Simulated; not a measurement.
# FeB2S4, r2SCAN: a self-consistent calculation at fixed positions

Program: an electronic-structure code (development build), plane waves with its own PAW datasets. The cell is a known structure type with other elements put in, then strained and with its atoms displaced. It was generated, and needn't be a real material.

## Input

Lengths are in Å, energies in eV and positions fractional. Keys for the starting density, mixing and convergence are left out.

```yaml
crystal:
  lattice:
    - [3.415665, 0.005563, -0.003913]
    - [-1.703015, 2.917461, 0.008447]
    - [-0.012911, 0.024729, 11.461115]
  atoms:
    - { symbol: Fe, position: [0.966, 0.977053, 0.502388] }
    - { symbol: B, position: [0.313826, 0.689447, 0.219906] }
    - { symbol: B, position: [0.672125, 0.350641, 0.79184] }
    - { symbol: S, position: [0.368382, 0.675997, 0.863081] }
    - { symbol: S, position: [0.661803, 0.337397, 0.136849] }
    - { symbol: S, position: [0.304309, 0.663457, 0.391078] }
    - { symbol: S, position: [0.700464, 0.345869, 0.606077] }
kpoints:
  mp_grid: { grid: [6, 6, 2], shift: [0.5, 0.0, 0.0] }
magnetization:
  spin_polarized: false
scf:
  occupations: { method: methfessel_paxton, width: 0.0149 }
  lower_state_search: "off"
hamiltonian:
  pseudopotentials: { kind: paw }
  xc: r2scan
basis:
  ecutwfc: 500
```

## Result

- Free energy: -8423.1965 eV per cell, -1203.3138 eV per atom (its zero depends on the PAW datasets)
- Energy extrapolated to zero smearing: -8423.1965 eV per cell
- Valence electrons: 46
- k-points at the start of the run: 36
- Spin: not polarised

Electrons near each atom are the smooth valence density's integral over a sphere (radii in Å: Fe 1.40, B 1.15, S 1.32). The spheres may overlap, only waves up to 11 Å⁻¹ are summed, and the values aren't ionic charges.

| Atom | Electrons |
|---|---|
| Fe 1 | 16.15 |
| B 2 | 2.56 |
| B 3 | 2.53 |
| S 4 | 5.34 |
| S 5 | 5.27 |
| S 6 | 5.57 |
| S 7 | 5.54 |

Long-wave Fourier components of the smooth valence density, as its integral over the cell times exp(-iG·r), in electrons:

| h k l | d, Å | Re | Im |
|---|---|---|---|
| 0 0 1 | 11.461 | -15.8 | 0.10 |
| 0 0 2 | 5.731 | 11.0 | -0.14 |
| 0 0 3 | 3.820 | -17.5 | 0.88 |
| 1 0 0 | 2.953 | 5.37 | 2.71 |
| 1 -1 0 | 2.944 | 4.78 | 0.66 |
| 0 1 0 | 2.920 | 4.92 | 1.95 |
| 0 0 4 | 2.865 | 3.76 | -1.04 |
| 1 0 1 | 2.860 | -13.8 | -2.30 |
| 1 0 -1 | 2.859 | -9.87 | -2.04 |
| 1 -1 -1 | 2.854 | -11.1 | -1.44 |
| 1 -1 1 | 2.849 | -9.61 | -0.03 |
| 0 1 1 | 2.833 | -9.58 | -1.60 |
| 0 1 -1 | 2.827 | -11.9 | -1.63 |
| 1 0 2 | 2.625 | 17.2 | 1.64 |

This state isn't known to be the ground state.
